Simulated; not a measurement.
# Hf4In4Te3Se, PBEsol: a self-consistent calculation at fixed positions

Program: an electronic-structure code (development build), plane waves with its own PAW datasets. The cell is a crystal's, with a point defect. It was generated, and needn't be a real material.

## Input

Lengths are in Å, energies in eV and positions fractional. Keys for the starting density, mixing and convergence are left out.

```yaml
crystal:
  lattice:
    - [7.820037, -0.043769, 0.012742]
    - [-0.021884, 3.845697, -0.032261]
    - [0.016891, -0.085532, 10.285189]
  atoms:
    - { symbol: Hf, position: [0.015154, 0.540291, 0.208478] }
    - { symbol: Hf, position: [0.5109, 0.527704, 0.231663] }
    - { symbol: Hf, position: [0.249795, 0.00012, 0.789555] }
    - { symbol: Hf, position: [0.746156, 0.989564, 0.791246] }
    - { symbol: In, position: [0.000796, 0.989538, 0.00442] }
    - { symbol: In, position: [0.494151, 0.012613, 0.993842] }
    - { symbol: In, position: [0.25028, 0.49702, 0.001297] }
    - { symbol: In, position: [0.758705, 0.515006, 0.001475] }
    - { symbol: Te, position: [0.003109, 0.493171, 0.650256] }
    - { symbol: Te, position: [0.483669, 0.501088, 0.644733] }
    - { symbol: Se, position: [0.246525, 0.014596, 0.361816] }
    - { symbol: Te, position: [0.757191, 0.024572, 0.352001] }
kpoints:
  mp_grid: { grid: [3, 5, 2], shift: [0.0, 0.5, 0.0] }
magnetization:
  spin_polarized: false
scf:
  occupations: { method: fermi_dirac, width: 0.0109 }
  lower_state_search: "off"
hamiltonian:
  pseudopotentials: { kind: paw }
  xc: pbesol
basis:
  ecutwfc: 420
```

## Result

- Free energy: -110624.5788 eV per cell, -9218.7149 eV per atom (its zero depends on the PAW datasets)
- Energy extrapolated to zero smearing: -110624.5765 eV per cell
- Valence electrons: 220
- k-points at the start of the run: 16
- Spin: not polarised

Electrons near each atom are the smooth valence density's integral over a sphere (radii in Å: Hf 1.40, In 1.40, Te 1.40, Se 1.40). The spheres may overlap, only waves up to 11 Å⁻¹ are summed, and the values aren't ionic charges.

| Atom | Electrons |
|---|---|
| Hf 1 | 23.84 |
| Hf 2 | 23.70 |
| Hf 3 | 23.88 |
| Hf 4 | 23.82 |
| In 5 | 11.94 |
| In 6 | 11.83 |
| In 7 | 11.91 |
| In 8 | 11.86 |
| Te 9 | 14.09 |
| Te 10 | 14.09 |
| Se 11 | 14.84 |
| Te 12 | 14.12 |

Long-wave Fourier components of the smooth valence density, as its integral over the cell times exp(-iG·r), in electrons:

| h k l | d, Å | Re | Im |
|---|---|---|---|
| 0 0 1 | 10.284 | 33.8 | -0.31 |
| 1 0 0 | 7.820 | 1.11 | -3.39 |
| 1 0 1 | 6.234 | 4.51 | 0.47 |
| 1 0 -1 | 6.215 | 2.58 | 2.49 |
| 0 0 2 | 5.142 | -50.5 | 6.43 |
| 1 0 2 | 4.303 | 1.15 | -6.96 |
| 1 0 -2 | 4.290 | 3.24 | 5.42 |
| 2 0 0 | 3.910 | -1.92 | -3.55 |
| 0 1 0 | 3.845 | 1.96 | 7.00 |
| 2 0 1 | 3.658 | -7.53 | -40.5 |
| 2 0 -1 | 3.651 | 5.10 | 37.9 |
| 0 1 -1 | 3.622 | -3.47 | -34.6 |
| 0 1 1 | 3.582 | 6.40 | 43.3 |
| 1 -1 0 | 3.466 | 1.62 | -2.14 |

This state isn't known to be the ground state.
